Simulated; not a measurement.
# H8Ru2Rh4, a composed functional: a self-consistent calculation at fixed positions

Program: an electronic-structure code (development build), plane waves with its own PAW datasets. The cell is a known structure type with other elements put in, at an estimated volume. It was generated, and needn't be a real material.

## Input

Lengths are in Å, energies in eV and positions fractional. Keys for the starting density, mixing and convergence are left out.

```yaml
crystal:
  lattice:
    - [3.357145, 4.030886, 0.0]
    - [3.357145, -4.030886, 0.0]
    - [0.0, 0.0, -4.623239]
  atoms:
    - { symbol: H, position: [0.277, 0.723, 0.515] }
    - { symbol: H, position: [0.723, 0.277, 0.015] }
    - { symbol: H, position: [0.723, 0.277, 0.485] }
    - { symbol: H, position: [0.277, 0.723, 0.985] }
    - { symbol: Ru, position: [0.135, 0.865, 0.75] }
    - { symbol: Ru, position: [0.865, 0.135, 0.25] }
    - { symbol: H, position: [0.8779, 0.6541, 0.75] }
    - { symbol: H, position: [0.1221, 0.3459, 0.25] }
    - { symbol: H, position: [0.6541, 0.8779, 0.25] }
    - { symbol: H, position: [0.3459, 0.1221, 0.75] }
    - { symbol: Rh, position: [0.649, 0.931, 0.75] }
    - { symbol: Rh, position: [0.351, 0.069, 0.25] }
    - { symbol: Rh, position: [0.931, 0.649, 0.25] }
    - { symbol: Rh, position: [0.069, 0.351, 0.75] }
kpoints:
  mp_grid: { grid: [4, 4, 4], shift: [0.0, 0.0, 0.0] }
magnetization:
  spin_polarized: false
scf:
  occupations: { method: methfessel_paxton, width: 0.2751 }
  lower_state_search: "off"
hamiltonian:
  pseudopotentials: { kind: paw }
  xc: { exchange: { pbe: 0.13, rpbe: 0.87 }, correlation: lda }
basis:
  ecutwfc: 420
```

## Result

- Free energy: -37832.6778 eV per cell, -2702.3341 eV per atom (its zero depends on the PAW datasets)
- Energy extrapolated to zero smearing: -37832.6759 eV per cell
- Valence electrons: 108
- k-points at the start of the run: 21
- Spin: not polarised

Electrons near each atom are the smooth valence density's integral over a sphere (radii in Å: H 0.66, Ru 1.40, Rh 1.40). The spheres may overlap, only waves up to 11 Å⁻¹ are summed, and the values aren't ionic charges.

| Atom | Electrons |
|---|---|
| H 1 | 0.74 |
| H 2 | 0.74 |
| H 3 | 0.74 |
| H 4 | 0.74 |
| Ru 5 | 16.03 |
| Ru 6 | 16.03 |
| H 7 | 0.76 |
| H 8 | 0.76 |
| H 9 | 0.76 |
| H 10 | 0.76 |
| Rh 11 | 16.24 |
| Rh 12 | 16.24 |
| Rh 13 | 16.24 |
| Rh 14 | 16.24 |

Long-wave Fourier components of the smooth valence density, as its integral over the cell times exp(-iG·r), in electrons:

| h k l | d, Å | Re | Im |
|---|---|---|---|
| 0 1 0 | 5.159 | 26.3 | 0.00 |
| 1 0 0 | 5.159 | 26.3 | 0.00 |
| 1 -1 0 | 4.031 | -15.9 | 0.00 |
| 0 1 1 | 3.443 | -7.50 | 0.00 |
| 0 1 -1 | 3.443 | 7.50 | 0.00 |
| 1 0 1 | 3.443 | 7.50 | 0.00 |
| 1 0 -1 | 3.443 | -7.50 | 0.00 |
| 1 1 0 | 3.357 | -19.6 | 0.00 |
| 1 -1 1 | 3.038 | -20.5 | 0.00 |
| 1 -1 -1 | 3.038 | 20.5 | 0.00 |
| 0 2 0 | 2.580 | 1.69 | 0.00 |
| 2 0 0 | 2.580 | 1.69 | 0.00 |
| 1 -2 0 | 2.495 | -20.3 | 0.00 |
| 2 -1 0 | 2.495 | -20.3 | 0.00 |

This state isn't known to be the ground state.
